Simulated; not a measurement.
# Ag4Nd4, r2SCAN: a self-consistent calculation at fixed positions

Program: an electronic-structure code (development build), plane waves with its own PAW datasets. The cell is strained, with displaced atoms. It was generated, and needn't be a real material.

## Input

Lengths are in Å, energies in eV and positions fractional. Keys for the starting density, mixing and convergence are left out.

```yaml
crystal:
  lattice:
    - [7.304753, -0.08851, -0.138145]
    - [-0.08851, 7.407295, 0.143812]
    - [-0.069072, 0.071906, 3.74909]
  atoms:
    - { symbol: Ag, position: [0.009629, 0.028325, 0.034505] }
    - { symbol: Ag, position: [0.010047, 0.507338, 0.064598] }
    - { symbol: Ag, position: [0.506919, 0.025118, 0.052352] }
    - { symbol: Ag, position: [0.534508, 0.505571, 0.989106] }
    - { symbol: Nd, position: [0.273778, 0.248561, 0.455805] }
    - { symbol: Nd, position: [0.273308, 0.768648, 0.421416] }
    - { symbol: Nd, position: [0.790733, 0.239575, 0.591945] }
    - { symbol: Nd, position: [0.733838, 0.783547, 0.440205] }
kpoints:
  mp_grid: { grid: [3, 3, 5], shift: [0.5, 0.0, 0.5] }
magnetization:
  spin_polarized: false
scf:
  occupations: { method: fermi_dirac }
  lower_state_search: standard
hamiltonian:
  pseudopotentials: { kind: paw }
  xc: r2scan
basis:
  ecutwfc: 500
```

## Result

- Free energy: -59786.1050 eV per cell, -7473.2631 eV per atom (its zero depends on the PAW datasets)
- Energy extrapolated to zero smearing: -59785.4114 eV per cell
- Valence electrons: 132
- k-points at the start of the run: 23
- Spin: not polarised

Electrons near each atom are the smooth valence density's integral over a sphere (radii in Å: Ag 1.40, Nd 1.40). The spheres may overlap, only waves up to 11 Å⁻¹ are summed, and the values aren't ionic charges.

| Atom | Electrons |
|---|---|
| Ag 1 | 18.24 |
| Ag 2 | 18.11 |
| Ag 3 | 18.27 |
| Ag 4 | 18.12 |
| Nd 5 | 11.55 |
| Nd 6 | 11.54 |
| Nd 7 | 11.57 |
| Nd 8 | 11.56 |

Long-wave Fourier components of the smooth valence density, as its integral over the cell times exp(-iG·r), in electrons:

| h k l | d, Å | Re | Im |
|---|---|---|---|
| 0 1 0 | 7.402 | 4.37 | -4.81 |
| 1 0 0 | 7.300 | -1.36 | 2.20 |
| 1 -1 0 | 5.258 | -0.37 | 2.60 |
| 1 1 0 | 5.138 | -0.95 | -5.01 |
| 0 0 1 | 3.745 | 25.9 | -17.3 |
| 0 2 0 | 3.701 | 24.3 | -7.84 |
| 2 0 0 | 3.650 | 25.4 | -3.78 |
| 0 1 1 | 3.394 | 4.19 | -6.80 |
| 1 0 -1 | 3.383 | 8.04 | 5.23 |
| 1 -2 0 | 3.332 | 1.54 | 4.09 |
| 2 -1 0 | 3.304 | -6.83 | 8.84 |
| 0 1 -1 | 3.292 | -9.90 | 0.29 |
| 1 0 1 | 3.284 | -6.27 | -0.18 |
| 1 2 0 | 3.271 | 0.56 | 0.82 |

This state isn't known to be the ground state.
